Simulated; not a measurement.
# Nd2Cr2As2O2, PBE: a self-consistent calculation at fixed positions

Program: an electronic-structure code (development build), plane waves with its own PAW datasets. The cell is strained, with displaced atoms. It was generated, and needn't be a real material.

## Input

Lengths are in Å, energies in eV and positions fractional. Keys for the starting density, mixing and convergence are left out.

```yaml
crystal:
  lattice:
    - [3.99523, 0.019916, -0.016135]
    - [0.019916, 3.935745, -0.005513]
    - [-0.036074, -0.012326, 8.96709]
  atoms:
    - { symbol: Nd, position: [0.298698, 0.246659, 0.1421] }
    - { symbol: Nd, position: [0.73784, 0.752198, 0.867744] }
    - { symbol: Cr, position: [0.776606, 0.258425, 0.498339] }
    - { symbol: Cr, position: [0.272648, 0.733076, 0.475706] }
    - { symbol: As, position: [0.24429, 0.262449, 0.662563] }
    - { symbol: As, position: [0.735413, 0.785684, 0.342751] }
    - { symbol: O, position: [0.753939, 0.255086, 0.996054] }
    - { symbol: O, position: [0.276085, 0.752972, 0.001716] }
kpoints:
  mp_grid: { grid: [5, 5, 2], shift: [0.0, 0.5, 0.5] }
magnetization:
  spin_polarized: false
scf:
  occupations: { method: fermi_dirac }
  lower_state_search: "off"
hamiltonian:
  pseudopotentials: { kind: paw }
  xc: pbe
basis:
  ecutwfc: 420
```

## Result

- Free energy: -32269.2845 eV per cell, -4033.6606 eV per atom (its zero depends on the PAW datasets)
- Energy extrapolated to zero smearing: -32268.6578 eV per cell
- Valence electrons: 98
- k-points at the start of the run: 25
- Spin: not polarised

Electrons near each atom are the smooth valence density's integral over a sphere (radii in Å: Nd 1.40, Cr 1.40, As 1.40, O 0.95). The spheres may overlap, only waves up to 11 Å⁻¹ are summed, and the values aren't ionic charges.

| Atom | Electrons |
|---|---|
| Nd 1 | 11.58 |
| Nd 2 | 11.63 |
| Cr 3 | 13.53 |
| Cr 4 | 13.57 |
| As 5 | 14.23 |
| As 6 | 14.53 |
| O 7 | 5.70 |
| O 8 | 5.70 |

Long-wave Fourier components of the smooth valence density, as the integral over the cell of the density times exp(-iG·r), in electrons:

| h k l | d, Å | Re | Im |
|---|---|---|---|
| 0 0 1 | 8.967 | -13.6 | -2.33 |
| 0 0 2 | 4.483 | 19.8 | 4.40 |
| 1 0 0 | 3.995 | -4.45 | 0.36 |
| 0 1 0 | 3.936 | 0.19 | -0.30 |
| 1 0 -1 | 3.660 | -7.93 | -2.61 |
| 1 0 1 | 3.638 | 2.80 | 3.17 |
| 0 1 -1 | 3.607 | -7.32 | 3.09 |
| 0 1 1 | 3.600 | 9.05 | -2.36 |
| 1 0 -2 | 2.995 | 28.8 | 1.93 |
| 0 0 3 | 2.989 | 0.18 | -4.22 |
| 1 0 2 | 2.971 | -27.9 | 1.70 |
| 0 1 -2 | 2.962 | 30.7 | -1.34 |
| 0 1 2 | 2.954 | -34.7 | 3.40 |
| 1 1 0 | 2.818 | -4.74 | -0.32 |

This state isn't known to be the ground state. Spin polarisation was switched off, and a magnetic state may lie much lower.
